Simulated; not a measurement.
# Tl2Na2Br2, PBE: a self-consistent calculation at fixed positions

Program: an electronic-structure code (development build), plane waves with its own PAW datasets. The cell is a known structure type with other elements put in, then strained and with its atoms displaced. It was generated, and needn't be a real material.

## Input

Lengths are in Å, energies in eV and positions fractional. Keys for the starting density, mixing and convergence are left out.

```yaml
crystal:
  lattice:
    - [0.027837, 3.76325, -0.004557]
    - [6.759667, -1.832155, -0.105468]
    - [1.980174, 0.02131, -6.521382]
  atoms:
    - { symbol: Tl, position: [0.361976, 0.734282, 0.828046] }
    - { symbol: Tl, position: [0.577595, 0.309518, 0.164625] }
    - { symbol: Na, position: [0.094954, 0.255946, 0.649741] }
    - { symbol: Na, position: [0.77852, 0.740437, 0.348534] }
    - { symbol: Br, position: [0.735209, 0.497912, 0.760197] }
    - { symbol: Br, position: [0.254281, 0.518739, 0.220387] }
kpoints:
  mp_grid: { grid: [5, 3, 3], shift: [0.5, 0.5, 0.0] }
magnetization:
  spin_polarized: false
scf:
  occupations: { method: fermi_dirac }
  lower_state_search: "off"
hamiltonian:
  pseudopotentials: { kind: paw }
  xc: pbe
basis:
  ecutwfc: 420
```

## Result

- Free energy: -31424.7090 eV per cell, -5237.4515 eV per atom (its zero depends on the PAW datasets)
- Energy extrapolated to zero smearing: -31424.6532 eV per cell
- Valence electrons: 58
- k-points at the start of the run: 23
- Spin: not polarised

Electrons near each atom are the smooth valence density's integral over a sphere (radii in Å: Tl 1.40, Na 1.40, Br 1.40). The spheres may overlap, only waves up to 11 Å⁻¹ are summed, and the values aren't ionic charges.

| Atom | Electrons |
|---|---|
| Tl 1 | 11.47 |
| Tl 2 | 11.65 |
| Na 3 | 8.30 |
| Na 4 | 8.36 |
| Br 5 | 6.36 |
| Br 6 | 6.59 |

Long-wave Fourier components of the smooth valence density, as its integral over the cell times exp(-iG·r), in electrons:

| h k l | d, Å | Re | Im |
|---|---|---|---|
| 0 0 1 | 6.489 | 2.76 | 0.32 |
| 0 1 0 | 6.450 | -17.2 | 1.28 |
| 0 1 1 | 5.490 | -7.41 | 2.51 |
| 0 1 -1 | 4.003 | -0.08 | -1.94 |
| 1 0 0 | 3.625 | -6.01 | 0.63 |
| 1 -1 0 | 3.599 | 3.86 | 2.02 |
| 0 1 2 | 3.337 | -17.0 | 1.17 |
| 0 2 1 | 3.321 | 6.00 | 0.35 |
| 1 0 1 | 3.291 | 0.38 | 1.88 |
| 1 -1 -1 | 3.265 | 1.74 | 2.43 |
| 0 0 2 | 3.244 | -18.3 | -1.18 |
| 0 2 0 | 3.225 | -20.0 | 2.60 |
| 1 0 -1 | 3.053 | -19.5 | -7.46 |
| 1 -1 1 | 3.042 | -19.1 | -8.76 |

This state isn't known to be the ground state.
